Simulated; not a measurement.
# Na4HgP2, revPBE: a self-consistent calculation at fixed positions

Program: an electronic-structure code (development build), plane waves with its own PAW datasets. The cell is strained, with displaced atoms. It was generated, and needn't be a real material.

## Input

Lengths are in Å, energies in eV and positions fractional. Keys for the starting density, mixing and convergence are left out.

```yaml
crystal:
  lattice:
    - [4.979104, 0.027746, -0.058005]
    - [-2.465523, 4.350933, -0.014579]
    - [-0.114265, -2.995103, 8.565896]
  atoms:
    - { symbol: Na, position: [0.219309, 0.420838, 0.595704] }
    - { symbol: Na, position: [0.717825, 0.52286, 0.384739] }
    - { symbol: Hg, position: [0.962094, 0.024832, 0.028604] }
    - { symbol: P, position: [0.076659, 0.190783, 0.301497] }
    - { symbol: P, position: [0.952492, 0.802176, 0.710202] }
    - { symbol: Na, position: [0.430182, 0.761555, 0.239612] }
    - { symbol: Na, position: [0.612308, 0.178157, 0.789553] }
kpoints:
  mp_grid: { grid: [4, 5, 2], shift: [0.0, 0.5, 0.5] }
magnetization:
  spin_polarized: false
scf:
  occupations: { method: fermi_dirac, width: 0.1112 }
  lower_state_search: "off"
hamiltonian:
  pseudopotentials: { kind: paw }
  xc: revpbe
basis:
  ecutwfc: 420
```

## Result

- Free energy: -21295.0195 eV per cell, -3042.1456 eV per atom (its zero depends on the PAW datasets)
- Energy extrapolated to zero smearing: -21295.0170 eV per cell
- Valence electrons: 66
- k-points at the start of the run: 20
- Spin: not polarised

Electrons near each atom are the smooth valence density's integral over a sphere (radii in Å: Na 1.40, Hg 1.40, P 1.39). The spheres may overlap, only waves up to 11 Å⁻¹ are summed, and the values aren't ionic charges.

| Atom | Electrons |
|---|---|
| Na 1 | 8.36 |
| Na 2 | 8.33 |
| Hg 3 | 18.64 |
| P 4 | 4.60 |
| P 5 | 4.28 |
| Na 6 | 8.31 |
| Na 7 | 8.26 |

Long-wave Fourier components of the smooth valence density, as its integral over the cell times exp(-iG·r), in electrons:

| h k l | d, Å | Re | Im |
|---|---|---|---|
| 0 0 1 | 8.534 | 5.05 | -4.21 |
| 0 1 -1 | 4.316 | 16.0 | -2.15 |
| 0 0 2 | 4.267 | -1.43 | -2.00 |
| 1 0 0 | 4.262 | 8.59 | 4.78 |
| 1 -1 0 | 4.252 | 12.9 | 9.13 |
| 1 0 -1 | 4.152 | 11.7 | 4.74 |
| 0 1 0 | 4.106 | 7.17 | -4.12 |
| 1 -1 1 | 4.067 | 13.1 | -1.50 |
| 0 1 -2 | 3.639 | 3.74 | -0.21 |
| 1 -1 -1 | 3.589 | 1.24 | 10.4 |
| 1 0 1 | 3.546 | 10.2 | 5.48 |
| 1 0 -2 | 3.363 | 33.5 | 9.43 |
| 0 1 1 | 3.289 | 34.5 | 0.05 |
| 1 -1 2 | 3.278 | 33.8 | -2.88 |

This state isn't known to be the ground state.
